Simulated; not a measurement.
# Ni2TiGa, a composed functional: a self-consistent calculation at fixed positions

Program: an electronic-structure code (development build), plane waves with its own PAW datasets. The cell is strained, with displaced atoms. It was generated, and needn't be a real material.

## Input

Lengths are in Å, energies in eV and positions fractional. Keys for the starting density, mixing and convergence are left out.

```yaml
crystal:
  lattice:
    - [-0.018237, 2.945392, 2.959484]
    - [2.932146, -0.01878, 2.960027]
    - [2.932088, 2.945877, -0.018722]
  atoms:
    - { symbol: Ni, position: [0.254224, 0.312344, 0.205627] }
    - { symbol: Ni, position: [0.744625, 0.757179, 0.777733] }
    - { symbol: Ti, position: [0.506479, 0.478351, 0.487261] }
    - { symbol: Ga, position: [0.027853, 0.018518, 0.096909] }
kpoints:
  mp_grid: { grid: [5, 5, 5], shift: [0.0, 0.5, 0.5] }
magnetization:
  spin_polarized: false
scf:
  occupations: { method: cold, width: 0.1803 }
  lower_state_search: "off"
hamiltonian:
  pseudopotentials: { kind: paw }
  xc: { exchange: r2scan, correlation: pbe }
basis:
  ecutwfc: 500
```

## Result

- Free energy: -17984.1539 eV per cell, -4496.0385 eV per atom (its zero depends on the PAW datasets)
- Energy extrapolated to zero smearing: -17984.1557 eV per cell
- Valence electrons: 61
- k-points at the start of the run: 63
- Spin: not polarised

Electrons near each atom are the smooth valence density's integral over a sphere (radii in Å: Ni 1.38, Ti 1.40, Ga 1.40). The spheres may overlap, only waves up to 11 Å⁻¹ are summed, and the values aren't ionic charges.

| Atom | Electrons |
|---|---|
| Ni 1 | 18.07 |
| Ni 2 | 17.94 |
| Ti 3 | 11.18 |
| Ga 4 | 12.64 |

Long-wave Fourier components of the smooth valence density, as the integral over the cell of the density times exp(-iG·r), in electrons:

| h k l | d, Å | Re | Im |
|---|---|---|---|
| 0 1 0 | 3.420 | -3.14 | -1.16 |
| 0 0 1 | 3.419 | 6.52 | -5.90 |
| 1 0 0 | 3.419 | 0.72 | -1.37 |
| 1 1 1 | 3.391 | -2.48 | -8.94 |
| 1 1 0 | 2.969 | -10.2 | 3.78 |
| 1 0 1 | 2.955 | -13.0 | -7.62 |
| 0 1 1 | 2.941 | -13.0 | 0.04 |
| 0 1 -1 | 2.101 | 30.7 | -1.71 |
| 1 0 -1 | 2.096 | 32.5 | 1.38 |
| 1 -1 0 | 2.091 | 33.1 | 3.44 |
| 2 1 1 | 2.088 | 29.8 | -9.02 |
| 1 2 1 | 2.083 | 28.4 | -12.5 |
| 1 1 2 | 2.078 | 26.0 | -8.11 |
| 1 1 -1 | 1.793 | -5.75 | 3.99 |

This state isn't known to be the ground state. Spin polarisation was switched off, and a magnetic state may lie much lower.
